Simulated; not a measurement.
# Pt3Se4Cs2, PBE: a self-consistent calculation at fixed positions

Program: an electronic-structure code (development build), plane waves with its own PAW datasets. The cell is a known structure type with other elements put in, then strained and with its atoms displaced. It was generated, and needn't be a real material.

## Input

Lengths are in Å, energies in eV and positions fractional. Keys for the starting density, mixing and convergence are left out.

```yaml
crystal:
  lattice:
    - [-5.609412, -0.027752, 3.333911]
    - [5.584273, 0.019362, 3.291187]
    - [0.016931, 7.132944, 3.30362]
  atoms:
    - { symbol: Pt, position: [0.030856, 0.028956, 0.989817] }
    - { symbol: Se, position: [0.731336, 0.035908, 0.233797] }
    - { symbol: Se, position: [0.281035, 0.994362, 0.780634] }
    - { symbol: Se, position: [0.957422, 0.26768, 0.742296] }
    - { symbol: Se, position: [0.05526, 0.706094, 0.248673] }
    - { symbol: Pt, position: [0.005984, 0.547777, 0.987608] }
    - { symbol: Pt, position: [0.507916, 0.009389, 0.005434] }
    - { symbol: Cs, position: [0.687898, 0.705946, 0.641477] }
    - { symbol: Cs, position: [0.312796, 0.333296, 0.31969] }
kpoints:
  mp_grid: { grid: [4, 4, 3], shift: [0.0, 0.5, 0.0] }
magnetization:
  spin_polarized: false
scf:
  occupations: { method: fermi_dirac, width: 0.0143 }
  lower_state_search: "off"
hamiltonian:
  pseudopotentials: { kind: paw }
  xc: pbe
basis:
  ecutwfc: 420
```

## Result

- Free energy: -70791.4047 eV per cell, -7865.7116 eV per atom (its zero depends on the PAW datasets)
- Energy extrapolated to zero smearing: -70791.4047 eV per cell
- Valence electrons: 136
- k-points at the start of the run: 24
- Spin: not polarised

Electrons near each atom are the smooth valence density's integral over a sphere (radii in Å: Pt 1.40, Se 1.40, Cs 1.40). The spheres may overlap, only waves up to 11 Å⁻¹ are summed, and the values aren't ionic charges.

| Atom | Electrons |
|---|---|
| Pt 1 | 17.23 |
| Se 2 | 15.10 |
| Se 3 | 15.45 |
| Se 4 | 14.98 |
| Se 5 | 15.02 |
| Pt 6 | 16.84 |
| Pt 7 | 16.93 |
| Cs 8 | 6.69 |
| Cs 9 | 6.70 |

Long-wave Fourier components of the smooth valence density, as its integral over the cell times exp(-iG·r), in electrons:

| h k l | d, Å | Re | Im |
|---|---|---|---|
| 0 0 1 | 7.137 | 45.3 | 0.57 |
| 1 -1 0 | 5.597 | -23.9 | -1.53 |
| 1 0 0 | 5.322 | 32.4 | -3.58 |
| 1 0 1 | 5.298 | 25.6 | -3.03 |
| 0 1 1 | 5.283 | 36.0 | 3.08 |
| 0 1 0 | 5.276 | 33.0 | -1.65 |
| 1 -1 -1 | 4.422 | -22.2 | -10.5 |
| 1 -1 1 | 4.386 | -17.2 | -2.55 |
| 1 0 -1 | 3.670 | 2.80 | -6.20 |
| 0 1 2 | 3.652 | 0.93 | 5.48 |
| 1 0 2 | 3.647 | 8.20 | 2.33 |
| 0 1 -1 | 3.644 | 3.96 | -2.25 |
| 0 0 2 | 3.568 | -13.1 | 2.61 |
| 1 1 1 | 3.312 | 40.1 | -1.31 |

This state isn't known to be the ground state.
